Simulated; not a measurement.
# VTiO2, r2SCAN +U: a self-consistent calculation at fixed positions

Program: an electronic-structure code (development build), plane waves with its own PAW datasets. The cell is a known structure type with other elements put in, at an estimated volume. It was generated, and needn't be a real material.

## Input

Lengths are in Å, energies in eV and positions fractional. Keys for the starting density, mixing and convergence are left out.

```yaml
crystal:
  lattice:
    - [0.69789481, -2.83064384, 0.0]
    - [0.69789481, -1.32928625, -2.49911036]
    - [5.39158013, 2.83064384, 0.0]
  atoms:
    - { symbol: V, position: [0.0, 0.0, 0.0], spin: 2.0 }
    - { symbol: Ti, position: [0.0, 0.5, 0.5], spin: 1.0 }
    - { symbol: O, position: [0.222, 0.889, 0.333] }
    - { symbol: O, position: [0.778, 0.111, 0.667] }
kpoints:
  mp_grid: { grid: [7, 7, 3], shift: [0.0, 0.0, 0.5] }
magnetization:
  spin_polarized: true
scf:
  occupations: { method: fermi_dirac }
hamiltonian:
  pseudopotentials: { kind: paw }
  xc: r2scan
  hubbard:
    projectors: atomic
    sites:
      - { species: Ti, l: d, u: 2.56, j: 0.65 }
      - { species: V, l: d, u: 5.47, j: 0.67 }
basis:
  ecutwfc: 500
```

## Result

- Free energy: -6557.2998 eV per cell, -1639.3249 eV per atom (its zero depends on the PAW datasets)
- Energy extrapolated to zero smearing: -6557.2818 eV per cell
- Valence electrons: 37
- k-points at the start of the run: 44
- Spin: collinear
- Total spin moment of the cell: about 3.2 μB

Electrons near each atom are the smooth valence density's integral over a sphere (radii in Å: V 1.40, Ti 1.40, O 0.95). The spheres may overlap, only waves up to 11 Å⁻¹ are summed, and the values aren't ionic charges. The spin moments are the program's own, from other spheres that don't overlap.

| Atom | Electrons | Spin moment, μB |
|---|---|---|
| V 1 | 12.50 | 2.28 |
| Ti 2 | 12.31 | -0.40 |
| O 3 | 5.95 | 0.02 |
| O 4 | 5.95 | 0.02 |

Long-wave Fourier components of the smooth valence density, as its integral over the cell times exp(-iG·r), in electrons:

| h k l | d, Å | Re | Im |
|---|---|---|---|
| 0 0 1 | 5.852 | -4.38 | 0.00 |
| 0 0 2 | 2.926 | 10.9 | 0.00 |
| 1 0 -1 | 2.499 | 7.17 | 0.00 |
| 0 1 0 | 2.499 | 7.17 | 0.00 |
| 1 1 0 | 2.499 | 7.17 | 0.00 |
| 1 0 0 | 2.426 | 14.5 | 0.00 |
| 0 1 1 | 2.426 | 14.5 | 0.00 |
| 1 1 -1 | 2.426 | 14.5 | 0.00 |
| 1 0 -2 | 2.189 | 5.34 | 0.00 |
| 0 1 -1 | 2.189 | 5.34 | 0.00 |
| 1 1 1 | 2.189 | 5.34 | 0.00 |
| 1 0 1 | 2.050 | -4.97 | 0.00 |
| 0 1 2 | 2.050 | -4.97 | 0.00 |
| 1 1 -2 | 2.050 | -4.97 | 0.00 |

A later search on this cell and these settings reached a state 4.5 meV per atom lower, so the state above isn't the ground state.
